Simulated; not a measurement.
# YRbSe2, HSE06 with spin-orbit coupling: a self-consistent calculation at fixed positions

Program: an electronic-structure code (development build), plane waves with its own PAW datasets. The cell is a known structure type with other elements put in, then strained and with its atoms displaced. It was generated, and needn't be a real material.

## Input

Lengths are in Å, energies in eV and positions fractional. Keys for the starting density, mixing and convergence are left out.

```yaml
crystal:
  lattice:
    - [4.024402, -0.060316, 0.068387]
    - [-2.064436, 3.533435, -0.087339]
    - [-1.900953, 1.082466, 7.698893]
  atoms:
    - { symbol: "Y", position: [0.47246, 0.518948, 0.503986] }
    - { symbol: Rb, position: [0.972875, 0.944201, 0.985054] }
    - { symbol: Se, position: [0.242651, 0.771758, 0.726021] }
    - { symbol: Se, position: [0.792283, 0.223606, 0.333256] }
kpoints:
  mp_grid: { grid: [3, 3, 1], shift: [0, 0, 0] }
magnetization:
  noncollinear: true
  spin_orbit: true
scf:
  occupations: { method: fermi_dirac, width: 0.0231 }
hamiltonian:
  pseudopotentials: { kind: paw_fr }
  xc: hse06
basis:
  ecutwfc: 420
```

## Result

The hybrid ran on the mesh above. Its free energy and density were then corrected to a 5×5×3 mesh, by adding the change that a PBE run showed between the two meshes.

- Free energy: -18065.4800 eV per cell, -4516.3700 eV per atom (its zero depends on the PAW datasets)
- Valence electrons: 52
- k-points at the start of the run: 5
- Spin: spinor wavefunctions, with every site's spin moment under 0.01 μB

Electrons near each atom are the smooth valence density's integral over a sphere (radii in Å: Y 1.40, Rb 1.40, Se 1.40). The spheres may overlap, only waves up to 11 Å⁻¹ are summed, and the values aren't ionic charges.

| Atom | Electrons |
|---|---|
| Y 1 | 8.94 |
| Rb 2 | 7.54 |
| Se 3 | 15.21 |
| Se 4 | 15.29 |

Long-wave Fourier components of the smooth valence density, as its integral over the cell times exp(-iG·r), in electrons:

| h k l | d, Å | Re | Im |
|---|---|---|---|
| 0 0 1 | 7.745 | -11.6 | 2.86 |
| 0 0 2 | 3.873 | -6.47 | 7.87 |
| 0 1 0 | 3.477 | 2.27 | 2.49 |
| 1 -1 -1 | 3.469 | -0.27 | -3.18 |
| 1 -1 0 | 3.421 | -12.0 | 3.69 |
| 1 0 0 | 3.414 | 2.63 | -0.62 |
| 0 1 1 | 3.325 | -12.6 | 5.11 |
| 1 0 -1 | 3.290 | -12.5 | -0.23 |
| 0 1 -1 | 3.038 | 28.6 | 4.53 |
| 1 0 1 | 2.981 | 27.5 | -3.82 |
| 1 -1 -2 | 2.961 | 28.4 | 5.28 |
| 1 -1 1 | 2.873 | 11.3 | -5.62 |
| 0 1 2 | 2.758 | 8.22 | -0.93 |
| 1 0 -2 | 2.749 | 8.95 | 1.55 |

This state isn't known to be the ground state.
